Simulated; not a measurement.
# Te2AgSb, PBE: a self-consistent calculation at fixed positions

Program: an electronic-structure code (development build), plane waves with its own PAW datasets. The cell matches entry 4111784 of the Crystallography Open Database, at 1.024 times its volume per atom.

## Input

Lengths are in Å, energies in eV and positions fractional. Keys for the starting density, mixing and convergence are left out.

```yaml
crystal:
  lattice:
    - [4.324305, 0.0, 0.0]
    - [-2.162153, 3.744962, 0.0]
    - [-2.162153, 1.248321, 7.061678]
  atoms:
    - { symbol: Te, position: [0.24998, 0.75002, 0.74994] }
    - { symbol: Te, position: [0.75002, 0.24998, 0.25006] }
    - { symbol: Ag, position: [0.5, 0.5, 0.5] }
    - { symbol: Sb, position: [0.0, 0.0, 0.0] }
kpoints:
  mp_grid: { grid: [5, 5, 3], shift: [0.5, 0.5, 0.5] }
magnetization:
  spin_polarized: false
scf:
  occupations: { method: gaussian, width: 0.0873 }
  lower_state_search: "off"
hamiltonian:
  pseudopotentials: { kind: paw }
  xc: pbe
basis:
  ecutwfc: 420
```

## Result

- Free energy: -28035.2764 eV per cell, -7008.8191 eV per atom (its zero depends on the PAW datasets)
- Energy extrapolated to zero smearing: -28035.2749 eV per cell
- Valence electrons: 66
- k-points at the start of the run: 24
- Spin: not polarised

Electrons near each atom are the smooth valence density's integral over a sphere (radii in Å: Te 1.40, Ag 1.40, Sb 1.40). The spheres may overlap, only waves up to 11 Å⁻¹ are summed, and the values aren't ionic charges.

| Atom | Electrons |
|---|---|
| Te 1 | 14.07 |
| Te 2 | 14.07 |
| Ag 3 | 17.91 |
| Sb 4 | 12.92 |

Long-wave Fourier components of the smooth valence density, as its integral over the cell times exp(-iG·r), in electrons:

| h k l | d, Å | Re | Im |
|---|---|---|---|
| 0 0 1 | 7.062 | -4.21 | 0.00 |
| 0 1 0 | 3.688 | -4.10 | 0.00 |
| 1 -1 -1 | 3.688 | -4.11 | 0.00 |
| 1 0 0 | 3.688 | -4.10 | 0.00 |
| 0 0 2 | 3.531 | 2.62 | 0.00 |
| 0 1 1 | 3.531 | 2.63 | 0.00 |
| 1 0 -1 | 3.531 | 2.63 | 0.00 |
| 1 -1 0 | 3.531 | 2.62 | 0.00 |
| 0 1 -1 | 3.058 | 40.8 | 0.00 |
| 1 0 1 | 3.058 | 40.8 | 0.00 |
| 1 -1 -2 | 3.058 | 40.8 | 0.00 |
| 0 1 2 | 2.806 | -3.69 | 0.00 |
| 1 0 -2 | 2.806 | -3.69 | 0.00 |
| 1 -1 1 | 2.806 | -3.69 | 0.00 |

This state isn't known to be the ground state.
